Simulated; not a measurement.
# PrO2, PBE +U: a self-consistent calculation at fixed positions

Program: an electronic-structure code (development build), plane waves with its own PAW datasets. The cell is a known structure type with other elements put in, at an estimated volume. It was generated, and needn't be a real material.

## Input

Lengths are in Å, energies in eV and positions fractional. Keys for the starting density, mixing and convergence are left out.

```yaml
crystal:
  lattice:
    - [0.0, 2.73802274, 2.73802274]
    - [2.73802274, 0.0, 2.73802274]
    - [2.73802274, 2.73802274, 0.0]
  atoms:
    - { symbol: Pr, position: [0.0, 0.0, 0.0], spin: 1.0 }
    - { symbol: O, position: [0.25, 0.25, 0.25] }
    - { symbol: O, position: [0.75, 0.75, 0.75] }
kpoints:
  mp_grid: { grid: [6, 6, 6], shift: [0.0, 0.0, 0.0] }
magnetization:
  spin_polarized: true
scf:
  occupations: { method: fermi_dirac }
hamiltonian:
  pseudopotentials: { kind: paw }
  xc: pbe
  hubbard:
    projectors: all-electron-ortho-atomic
    sites: [{ species: Pr, l: f, u_eff: 2.27 }]
basis:
  ecutwfc: 420
```

## Result

- Free energy: -8073.0177 eV per cell, -2691.0059 eV per atom (its zero depends on the PAW datasets)
- Energy extrapolated to zero smearing: -8073.0169 eV per cell
- Valence electrons: 25
- k-points at the start of the run: 112 (the crystal's symmetry wasn't imposed)
- Spin: collinear
- Total spin moment of the cell: about 1.0 μB

Electrons near each atom are the smooth valence density's integral over a sphere (radii in Å: Pr 1.40, O 0.95). The spheres may overlap, only waves up to 11 Å⁻¹ are summed, and the values aren't ionic charges. The spin moments are the program's own, from other spheres that don't overlap.

| Atom | Electrons | Spin moment, μB |
|---|---|---|
| Pr 1 | 10.43 | 1.09 |
| O 2 | 5.66 | -0.07 |
| O 3 | 5.66 | -0.07 |

Eigenvalues of the Hubbard occupation matrices (spin up; spin down):

- Pr 1 4f: 0.04 0.04 0.08 0.08 0.10 0.18 1.00; 0.02 0.03 0.03 0.05 0.05 0.06 0.13

Long-wave Fourier components of the smooth valence density, as its integral over the cell times exp(-iG·r), in electrons:

| h k l | d, Å | Re | Im |
|---|---|---|---|
| 0 0 1 | 3.162 | 5.95 | 0.00 |
| 0 1 0 | 3.162 | 5.95 | 0.00 |
| 1 0 0 | 3.162 | 5.95 | 0.00 |
| 1 1 1 | 3.162 | 5.95 | 0.00 |
| 0 1 1 | 2.738 | -3.73 | 0.00 |
| 1 0 1 | 2.738 | -3.73 | 0.00 |
| 1 1 0 | 2.738 | -3.75 | 0.00 |
| 0 1 -1 | 1.936 | 7.84 | 0.00 |
| 1 0 -1 | 1.936 | 7.84 | 0.00 |
| 1 1 2 | 1.936 | 7.80 | 0.00 |
| 1 2 1 | 1.936 | 7.84 | 0.00 |
| 1 -1 0 | 1.936 | 7.80 | 0.00 |
| 2 1 1 | 1.936 | 7.84 | 0.00 |
| 0 1 2 | 1.651 | 0.97 | 0.00 |

This state isn't known to be the ground state. An open f shell has many self-consistent states, and a run often ends in a higher one.
